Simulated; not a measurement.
# Nb2HgBa3O9, PBE: a self-consistent calculation at fixed positions

Program: an electronic-structure code (development build), plane waves with its own PAW datasets. The cell is a known structure type with other elements put in, then strained and with its atoms displaced. It was generated, and needn't be a real material.

## Input

Lengths are in Å, energies in eV and positions fractional. Keys for the starting density, mixing and convergence are left out.

```yaml
crystal:
  lattice:
    - [3.077051, 5.227591, -0.158156]
    - [-2.905004, 5.128265, -0.063036]
    - [-0.116905, -0.156953, 7.495727]
  atoms:
    - { symbol: Nb, position: [0.305169, 0.369146, 0.171247] }
    - { symbol: Nb, position: [0.663185, 0.694257, 0.815438] }
    - { symbol: Hg, position: [0.003786, 0.039191, 0.50166] }
    - { symbol: Ba, position: [0.03694, 0.987953, 0.992782] }
    - { symbol: Ba, position: [0.327147, 0.300281, 0.649582] }
    - { symbol: Ba, position: [0.705624, 0.594355, 0.353713] }
    - { symbol: O, position: [0.509402, 0.472659, 0.99507] }
    - { symbol: O, position: [0.994752, 0.516138, 0.992937] }
    - { symbol: O, position: [0.517624, 0.967796, 0.993778] }
    - { symbol: O, position: [0.235518, 0.15987, 0.3224] }
    - { symbol: O, position: [0.714066, 0.113733, 0.308742] }
    - { symbol: O, position: [0.115906, 0.706827, 0.304635] }
    - { symbol: O, position: [0.33863, 0.834939, 0.707849] }
    - { symbol: O, position: [0.829183, 0.876081, 0.697387] }
    - { symbol: O, position: [0.853703, 0.345276, 0.665541] }
kpoints:
  mp_grid: { grid: [4, 4, 3], shift: [0.0, 0.0, 0.0] }
magnetization:
  spin_polarized: false
scf:
  occupations: { method: tetrahedron }
  lower_state_search: "off"
hamiltonian:
  pseudopotentials: { kind: paw }
  xc: pbe
basis:
  ecutwfc: 420
```

## Result

- Free energy: -45884.8474 eV per cell, -3058.9898 eV per atom (its zero depends on the PAW datasets)
- Valence electrons: 130
- k-points at the start of the run: 26
- Spin: not polarised

Electrons near each atom are the smooth valence density's integral over a sphere (radii in Å: Nb 1.40, Hg 1.40, Ba 1.40, O 0.95). The spheres may overlap, only waves up to 11 Å⁻¹ are summed, and the values aren't ionic charges.

| Atom | Electrons |
|---|---|
| Nb 1 | 11.53 |
| Nb 2 | 11.84 |
| Hg 3 | 18.91 |
| Ba 4 | 7.38 |
| Ba 5 | 7.37 |
| Ba 6 | 7.38 |
| O 7 | 5.59 |
| O 8 | 5.67 |
| O 9 | 5.66 |
| O 10 | 5.70 |
| O 11 | 5.59 |
| O 12 | 5.62 |
| O 13 | 5.74 |
| O 14 | 5.63 |
| O 15 | 5.72 |

Long-wave Fourier components of the smooth valence density, as its integral over the cell times exp(-iG·r), in electrons:

| h k l | d, Å | Re | Im |
|---|---|---|---|
| 0 0 1 | 7.488 | -5.41 | 1.71 |
| 1 0 0 | 5.249 | 10.8 | -0.23 |
| 1 1 0 | 5.172 | 3.23 | -3.73 |
| 0 1 0 | 5.105 | 9.03 | -2.32 |
| 1 0 -1 | 4.398 | -6.09 | 0.74 |
| 1 1 -1 | 4.341 | -32.4 | 7.47 |
| 0 1 1 | 4.229 | -30.9 | 11.4 |
| 0 1 -1 | 4.207 | -4.38 | 4.12 |
| 1 0 1 | 4.205 | -31.9 | -4.66 |
| 1 1 1 | 4.176 | -0.37 | 4.28 |
| 0 0 2 | 3.744 | 0.15 | 1.07 |
| 1 0 -2 | 3.119 | 23.1 | 0.60 |
| 1 1 -2 | 3.095 | 6.21 | -4.20 |
| 2 1 0 | 3.030 | 22.8 | 1.73 |

This state isn't known to be the ground state.
